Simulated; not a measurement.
# Rb2Nb2Se8Ag4, r2SCAN: a self-consistent calculation at fixed positions

Program: an electronic-structure code (development build), plane waves with its own PAW datasets. The cell is a known structure type with other elements put in, at an estimated volume. It was generated, and needn't be a real material.

## Input

Lengths are in Å, energies in eV and positions fractional. Keys for the starting density, mixing and convergence are left out.

```yaml
crystal:
  lattice:
    - [-7.725956, 0.0, 0.0]
    - [0.0, 0.0, 5.682215]
    - [0.0, 9.493147, 2.841108]
  atoms:
    - { symbol: Rb, position: [0.75, 0.4585, 0.362] }
    - { symbol: Rb, position: [0.25, 0.8205, 0.638] }
    - { symbol: Nb, position: [0.75, 0.9982, 0.77926] }
    - { symbol: Nb, position: [0.25, 0.77746, 0.22074] }
    - { symbol: Se, position: [0.75, 0.64814, 0.99196] }
    - { symbol: Se, position: [0.25, 0.6401, 0.00804] }
    - { symbol: Ag, position: [0.75, 0.47267, 0.78263] }
    - { symbol: Ag, position: [0.25, 0.2553, 0.21737] }
    - { symbol: Se, position: [0.00575, 0.24472, 0.782] }
    - { symbol: Se, position: [0.99425, 0.02672, 0.218] }
    - { symbol: Se, position: [0.49425, 0.24472, 0.782] }
    - { symbol: Se, position: [0.50575, 0.02672, 0.218] }
    - { symbol: Ag, position: [0.0, 0.91155, 0.0] }
    - { symbol: Ag, position: [0.5, 0.91155, 0.0] }
    - { symbol: Se, position: [0.75, 0.85879, 0.57522] }
    - { symbol: Se, position: [0.25, 0.43401, 0.42478] }
kpoints:
  mp_grid: { grid: [3, 4, 2], shift: [0.0, 0.0, 0.0] }
magnetization:
  spin_polarized: false
scf:
  occupations: { method: fermi_dirac }
  lower_state_search: "off"
hamiltonian:
  pseudopotentials: { kind: paw }
  xc: r2scan
basis:
  ecutwfc: 500
```

## Result

- Free energy: -89934.2669 eV per cell, -5620.8917 eV per atom (its zero depends on the PAW datasets)
- Energy extrapolated to zero smearing: -89934.2668 eV per cell
- Valence electrons: 248
- k-points at the start of the run: 12
- Spin: not polarised

Electrons near each atom are the smooth valence density's integral over a sphere (radii in Å: Rb 1.40, Nb 1.40, Se 1.40, Ag 1.40). The spheres may overlap, only waves up to 11 Å⁻¹ are summed, and the values aren't ionic charges.

| Atom | Electrons |
|---|---|
| Rb 1 | 7.46 |
| Rb 2 | 7.46 |
| Nb 3 | 11.64 |
| Nb 4 | 11.64 |
| Se 5 | 15.31 |
| Se 6 | 15.31 |
| Ag 7 | 18.50 |
| Ag 8 | 18.50 |
| Se 9 | 15.33 |
| Se 10 | 15.33 |
| Se 11 | 15.33 |
| Se 12 | 15.33 |
| Ag 13 | 18.49 |
| Ag 14 | 18.49 |
| Se 15 | 15.18 |
| Se 16 | 15.18 |

Long-wave Fourier components of the smooth valence density, as its integral over the cell times exp(-iG·r), in electrons:

| h k l | d, Å | Re | Im |
|---|---|---|---|
| 0 0 1 | 9.493 | 53.0 | 0.00 |
| 1 0 1 | 5.992 | -56.0 | 0.00 |
| 1 0 -1 | 5.992 | 56.0 | 0.00 |
| 0 1 0 | 5.444 | 27.1 | 7.23 |
| 0 1 1 | 5.444 | 27.1 | 7.23 |
| 0 0 2 | 4.747 | -24.4 | 0.00 |
| 1 1 0 | 4.450 | -13.7 | 6.56 |
| 1 1 1 | 4.450 | 13.7 | -6.56 |
| 1 -1 0 | 4.450 | 13.7 | 6.56 |
| 1 -1 -1 | 4.450 | -13.7 | -6.56 |
| 0 1 2 | 4.228 | 13.8 | 37.4 |
| 0 1 -1 | 4.228 | 13.8 | 37.4 |
| 1 0 2 | 4.044 | -10.4 | 0.00 |
| 1 0 -2 | 4.044 | 10.4 | 0.00 |

This state isn't known to be the ground state.
